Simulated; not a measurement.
# AlLa, r2SCAN: a self-consistent calculation at fixed positions

Program: an electronic-structure code (development build), plane waves with its own PAW datasets. The cell is a known structure type with other elements put in, then strained and with its atoms displaced. It was generated, and needn't be a real material.

## Input

Lengths are in Å, energies in eV and positions fractional. Keys for the starting density, mixing and convergence are left out.

```yaml
crystal:
  lattice:
    - [3.546476, -0.01096, 0.01387]
    - [-0.01096, 3.550183, 0.052714]
    - [0.01387, 0.052714, 3.596966]
  atoms:
    - { symbol: Al, position: [0.018564, 0.004402, 0.011897] }
    - { symbol: La, position: [0.533941, 0.505202, 0.642671] }
kpoints:
  mp_grid: { grid: [5, 5, 5], shift: [0.5, 0.5, 0.5] }
magnetization:
  spin_polarized: false
scf:
  occupations: { method: cold, width: 0.0123 }
  lower_state_search: "off"
hamiltonian:
  pseudopotentials: { kind: paw }
  xc: r2scan
basis:
  ecutwfc: 500
```

## Result

- Free energy: -6804.8324 eV per cell, -3402.4162 eV per atom (its zero depends on the PAW datasets)
- Energy extrapolated to zero smearing: -6804.8324 eV per cell
- Valence electrons: 14
- k-points at the start of the run: 63
- Spin: not polarised

Electrons near each atom are the smooth valence density's integral over a sphere (radii in Å: Al 1.40, La 1.40). The spheres may overlap, only waves up to 11 Å⁻¹ are summed, and the values aren't ionic charges.

| Atom | Electrons |
|---|---|
| Al 1 | 2.23 |
| La 2 | 8.47 |

Long-wave Fourier components of the smooth valence density, as its integral over the cell times exp(-iG·r), in electrons:

| h k l | d, Å | Re | Im |
|---|---|---|---|
| 0 0 1 | 3.596 | -2.26 | 4.13 |
| 0 1 0 | 3.549 | -4.21 | 0.14 |
| 1 0 0 | 3.546 | -4.10 | 0.99 |
| 0 1 1 | 2.564 | 1.90 | -2.29 |
| 1 0 1 | 2.535 | 1.41 | -2.50 |
| 1 -1 0 | 2.517 | 2.78 | -0.48 |
| 1 0 -1 | 2.515 | 2.27 | 1.70 |
| 1 1 0 | 2.501 | 2.69 | -0.68 |
| 0 1 -1 | 2.489 | 1.86 | 2.01 |
| 1 1 1 | 2.079 | -0.90 | 1.58 |
| 1 -1 -1 | 2.077 | -1.46 | -1.10 |
| 1 -1 1 | 2.047 | -0.96 | 1.45 |
| 1 1 -1 | 2.028 | -1.43 | -0.92 |
| 0 0 2 | 1.798 | -0.33 | -0.80 |

This state isn't known to be the ground state.
